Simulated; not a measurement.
# P2K4Be, PBE: a self-consistent calculation at fixed positions

Program: an electronic-structure code (development build), plane waves with its own PAW datasets. The cell is a slab in vacuum. It was generated, and needn't be a real material.

## Input

Lengths are in Å, energies in eV and positions fractional. Keys for the starting density, mixing and convergence are left out.

```yaml
crystal:
  lattice:
    - [5.652756, 0.0, 0.0]
    - [-2.761009, 4.845086, 0.0]
    - [0.0, 0.0, 24.98236355]
  atoms:
    - { symbol: P, position: [0.869564, 0.079201, 0.51208335] }
    - { symbol: P, position: [0.917414, 0.096231, 0.35183852] }
    - { symbol: K, position: [0.203962, 0.738089, 0.47704857] }
    - { symbol: K, position: [0.580426, 0.456222, 0.39050866] }
    - { symbol: K, position: [0.872088, 0.061353, 0.64816148] }
    - { symbol: K, position: [0.5356, 0.421787, 0.56034543] }
    - { symbol: Be, position: [0.888487, 0.086227, 0.43274902] }
kpoints:
  mp_grid: { grid: [4, 4, 1], shift: [0.5, 0.0, 0.0] }
magnetization:
  spin_polarized: false
scf:
  occupations: { method: fermi_dirac }
hamiltonian:
  pseudopotentials: { kind: paw }
  xc: pbe
basis:
  ecutwfc: 420
```

## Result

- Free energy: -7755.4693 eV per cell, -1107.9242 eV per atom (its zero depends on the PAW datasets)
- Energy extrapolated to zero smearing: -7755.3647 eV per cell
- Valence electrons: 48
- k-points at the start of the run: 8
- Spin: not polarised

Electrons near each atom are the smooth valence density's integral over a sphere (radii in Å: P 1.39, K 1.40, Be 1.31). The spheres may overlap, only waves up to 11 Å⁻¹ are summed, and the values aren't ionic charges.

| Atom | Electrons |
|---|---|
| P 1 | 4.43 |
| P 2 | 4.22 |
| K 3 | 7.84 |
| K 4 | 7.83 |
| K 5 | 7.80 |
| K 6 | 7.83 |
| Be 7 | 2.16 |

Long-wave Fourier components of the smooth valence density, as its integral over the cell times exp(-iG·r), in electrons:

| h k l | d, Å | Re | Im |
|---|---|---|---|
| 0 0 1 | 24.982 | -38.9 | -1.04 |
| 0 0 2 | 12.491 | 18.2 | 2.04 |
| 0 0 3 | 8.328 | -0.11 | -2.44 |
| 0 0 4 | 6.246 | -6.05 | 1.45 |
| 0 0 5 | 4.997 | 1.47 | 1.09 |
| 1 0 0 | 4.911 | 0.65 | 8.43 |
| 1 -1 0 | 4.854 | 8.67 | 3.51 |
| 0 1 0 | 4.845 | 0.43 | -5.18 |
| 1 0 1 | 4.819 | -0.97 | -2.71 |
| 1 0 -1 | 4.819 | 2.59 | -6.94 |
| 1 -1 1 | 4.765 | -9.39 | -0.46 |
| 1 -1 -1 | 4.765 | -1.74 | -1.46 |
| 0 1 1 | 4.756 | 2.77 | 7.14 |
| 0 1 -1 | 4.756 | 0.17 | -1.78 |

This state isn't known to be the ground state.
